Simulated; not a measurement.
# C12Mo24, a composed functional: a self-consistent calculation at fixed positions

Program: an electronic-structure code (development build), plane waves with its own PAW datasets. The cell is a slab in vacuum. It was generated, and needn't be a real material.

## Input

Lengths are in Å, energies in eV and positions fractional. Keys for the starting density, mixing and convergence are left out.

```yaml
crystal:
  lattice:
    - [5.479923, 0.0, 0.0]
    - [0.326046, -5.779158, 0.0]
    - [0.0, 0.0, 29.60449244]
  atoms:
    - { symbol: C, position: [0.20706, 0.412962, 0.40464215] }
    - { symbol: C, position: [0.150564, 0.463826, 0.55974903] }
    - { symbol: C, position: [0.087968, 0.510771, 0.71288142] }
    - { symbol: C, position: [0.726562, 0.14405, 0.32628232] }
    - { symbol: C, position: [0.679031, 0.173936, 0.48260874] }
    - { symbol: C, position: [0.623622, 0.232162, 0.63432414] }
    - { symbol: C, position: [0.690726, 0.654892, 0.40387226] }
    - { symbol: C, position: [0.645921, 0.703117, 0.55839841] }
    - { symbol: C, position: [0.588822, 0.751133, 0.7124832] }
    - { symbol: C, position: [0.225077, 0.894814, 0.32502379] }
    - { symbol: C, position: [0.180652, 0.931255, 0.48118677] }
    - { symbol: C, position: [0.122168, 0.985622, 0.6333369] }
    - { symbol: Mo, position: [0.076909, 0.132315, 0.28741476] }
    - { symbol: Mo, position: [0.027889, 0.171137, 0.44146056] }
    - { symbol: Mo, position: [0.969467, 0.215181, 0.59570712] }
    - { symbol: Mo, position: [0.559362, 0.372983, 0.28711859] }
    - { symbol: Mo, position: [0.522323, 0.419385, 0.44169866] }
    - { symbol: Mo, position: [0.468671, 0.467892, 0.59837766] }
    - { symbol: Mo, position: [0.886772, 0.406279, 0.36599278] }
    - { symbol: Mo, position: [0.823897, 0.440047, 0.52063756] }
    - { symbol: Mo, position: [0.764077, 0.48321, 0.67454896] }
    - { symbol: Mo, position: [0.383891, 0.158837, 0.36582851] }
    - { symbol: Mo, position: [0.331689, 0.186458, 0.52152774] }
    - { symbol: Mo, position: [0.276284, 0.254931, 0.6742478] }
    - { symbol: Mo, position: [0.885954, 0.891488, 0.36716585] }
    - { symbol: Mo, position: [0.832212, 0.943673, 0.52196328] }
    - { symbol: Mo, position: [0.772805, 0.983868, 0.67692581] }
    - { symbol: Mo, position: [0.380809, 0.656827, 0.36670293] }
    - { symbol: Mo, position: [0.328087, 0.696742, 0.51914508] }
    - { symbol: Mo, position: [0.277306, 0.738411, 0.67321161] }
    - { symbol: Mo, position: [0.085757, 0.627411, 0.28952199] }
    - { symbol: Mo, position: [0.018093, 0.68455, 0.44412114] }
    - { symbol: Mo, position: [0.965888, 0.71679, 0.59762354] }
    - { symbol: Mo, position: [0.574406, 0.878389, 0.28956347] }
    - { symbol: Mo, position: [0.512938, 0.922533, 0.44201225] }
    - { symbol: Mo, position: [0.471178, 0.972025, 0.59683789] }
kpoints:
  mp_grid: { grid: [4, 3, 1], shift: [0.5, 0.0, 0.0] }
magnetization:
  spin_polarized: false
scf:
  occupations: { method: fermi_dirac, width: 0.021 }
  lower_state_search: "off"
hamiltonian:
  pseudopotentials: { kind: paw }
  xc: { exchange: { pbe: 0.1, rpbe: 0.9 }, correlation: vwn5 }
efield:
  axis: 3
  dipole_correction: true
basis:
  ecutwfc: 420
```

## Result

- Free energy: -123293.7590 eV per cell, -3424.8266 eV per atom (its zero depends on the PAW datasets)
- Energy extrapolated to zero smearing: -123293.7382 eV per cell
- Valence electrons: 384
- k-points at the start of the run: 6
- Spin: not polarised

Electrons near each atom are the smooth valence density's integral over a sphere (radii in Å: C 1.06, Mo 1.40). The spheres may overlap, only waves up to 11 Å⁻¹ are summed, and the values aren't ionic charges.

| Atom | Electrons |
|---|---|
| C 1 | 4.36 |
| C 2 | 4.30 |
| C 3 | 3.71 |
| C 4 | 4.29 |
| C 5 | 4.34 |
| C 6 | 4.42 |
| C 7 | 4.38 |
| C 8 | 4.33 |
| C 9 | 3.79 |
| C 10 | 4.38 |
| C 11 | 4.48 |
| C 12 | 4.37 |
| Mo 13 | 12.86 |
| Mo 14 | 13.17 |
| Mo 15 | 13.28 |
| Mo 16 | 12.74 |
| Mo 17 | 13.28 |
| Mo 18 | 13.37 |
| Mo 19 | 13.07 |
| Mo 20 | 13.10 |
| Mo 21 | 12.95 |
| Mo 22 | 13.03 |
| Mo 23 | 13.02 |
| Mo 24 | 12.83 |
| Mo 25 | 13.08 |
| Mo 26 | 13.25 |
| Mo 27 | 12.91 |
| Mo 28 | 13.30 |
| Mo 29 | 13.32 |
| Mo 30 | 13.08 |
| Mo 31 | 12.66 |
| Mo 32 | 13.10 |
| Mo 33 | 13.13 |
| Mo 34 | 12.71 |
| Mo 35 | 13.07 |
| Mo 36 | 13.07 |

Long-wave Fourier components of the smooth valence density, as its integral over the cell times exp(-iG·r), in electrons:

| h k l | d, Å | Re | Im |
|---|---|---|---|
| 0 0 1 | 29.605 | -261 | -22.4 |
| 0 0 2 | 14.802 | 29.9 | 5.04 |
| 0 0 3 | 9.868 | 79.7 | 21.6 |
| 0 0 4 | 7.401 | -28.5 | -10.8 |
| 0 0 5 | 5.921 | -37.8 | -18.4 |
| 0 1 0 | 5.779 | 0.60 | 2.22 |
| 0 1 1 | 5.672 | -3.43 | -5.72 |
| 0 1 -1 | 5.672 | 0.86 | 3.96 |
| 1 0 0 | 5.471 | -2.57 | -2.65 |
| 0 1 2 | 5.383 | 0.64 | 0.93 |
| 0 1 -2 | 5.383 | 2.96 | -2.70 |
| 1 0 1 | 5.380 | -1.93 | 1.17 |
| 1 0 -1 | 5.380 | 4.19 | 1.57 |
| 1 0 2 | 5.132 | 3.49 | 1.30 |

This state isn't known to be the ground state.
